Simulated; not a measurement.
# F6PdZn, PBE: a self-consistent calculation at fixed positions

Program: an electronic-structure code (development build), plane waves with its own PAW datasets. The cell is strained, with displaced atoms. It was generated, and needn't be a real material.

## Input

Lengths are in Å, energies in eV and positions fractional. Keys for the starting density, mixing and convergence are left out.

```yaml
crystal:
  lattice:
    - [2.326388, 4.239062, 0.027281]
    - [-2.466423, 4.319911, 0.055497]
    - [0.020666, -2.808933, 4.388359]
  atoms:
    - { symbol: F, position: [0.23369, 0.638715, 0.765428] }
    - { symbol: F, position: [0.915328, 0.242188, 0.775991] }
    - { symbol: F, position: [0.644207, 0.897824, 0.782388] }
    - { symbol: F, position: [0.763588, 0.365737, 0.224409] }
    - { symbol: F, position: [0.11613, 0.736503, 0.22418] }
    - { symbol: F, position: [0.370139, 0.090413, 0.23391] }
    - { symbol: Pd, position: [0.991456, 0.996752, 0.002983] }
    - { symbol: Zn, position: [0.516413, 0.495063, 0.509605] }
kpoints:
  mp_grid: { grid: [5, 5, 4], shift: [0.0, 0.0, 0.5] }
magnetization:
  spin_polarized: false
scf:
  occupations: { method: fermi_dirac }
  lower_state_search: "off"
hamiltonian:
  pseudopotentials: { kind: paw }
  xc: pbe
basis:
  ecutwfc: 420
```

## Result

- Free energy: -15136.5639 eV per cell, -1892.0705 eV per atom (its zero depends on the PAW datasets)
- Energy extrapolated to zero smearing: -15136.5638 eV per cell
- Valence electrons: 72
- k-points at the start of the run: 50
- Spin: not polarised

Electrons near each atom are the smooth valence density's integral over a sphere (radii in Å: F 0.96, Pd 1.40, Zn 1.40). The spheres may overlap, only waves up to 11 Å⁻¹ are summed, and the values aren't ionic charges.

| Atom | Electrons |
|---|---|
| F 1 | 6.81 |
| F 2 | 6.76 |
| F 3 | 6.88 |
| F 4 | 6.85 |
| F 5 | 6.79 |
| F 6 | 6.78 |
| Pd 7 | 19.77 |
| Zn 8 | 11.60 |

Long-wave Fourier components of the smooth valence density, as its integral over the cell times exp(-iG·r), in electrons:

| h k l | d, Å | Re | Im |
|---|---|---|---|
| 0 0 1 | 4.415 | 9.92 | 0.26 |
| 0 1 0 | 4.061 | 5.95 | 0.45 |
| 1 1 -1 | 4.047 | 6.41 | 1.28 |
| 1 0 0 | 3.936 | 7.00 | 1.04 |
| 1 1 0 | 3.625 | 25.2 | 0.12 |
| 0 1 -1 | 3.539 | 25.7 | 0.90 |
| 1 0 -1 | 3.500 | 25.9 | 0.00 |
| 0 1 1 | 2.635 | 15.0 | 0.35 |
| 1 1 -2 | 2.594 | 14.7 | 3.02 |
| 1 0 1 | 2.581 | 14.6 | 0.75 |
| 1 2 -1 | 2.487 | 5.10 | 0.66 |
| 2 1 -1 | 2.415 | 2.41 | 0.84 |
| 1 -1 0 | 2.395 | 2.33 | 0.15 |
| 1 1 1 | 2.272 | 0.47 | 1.22 |

This state isn't known to be the ground state.
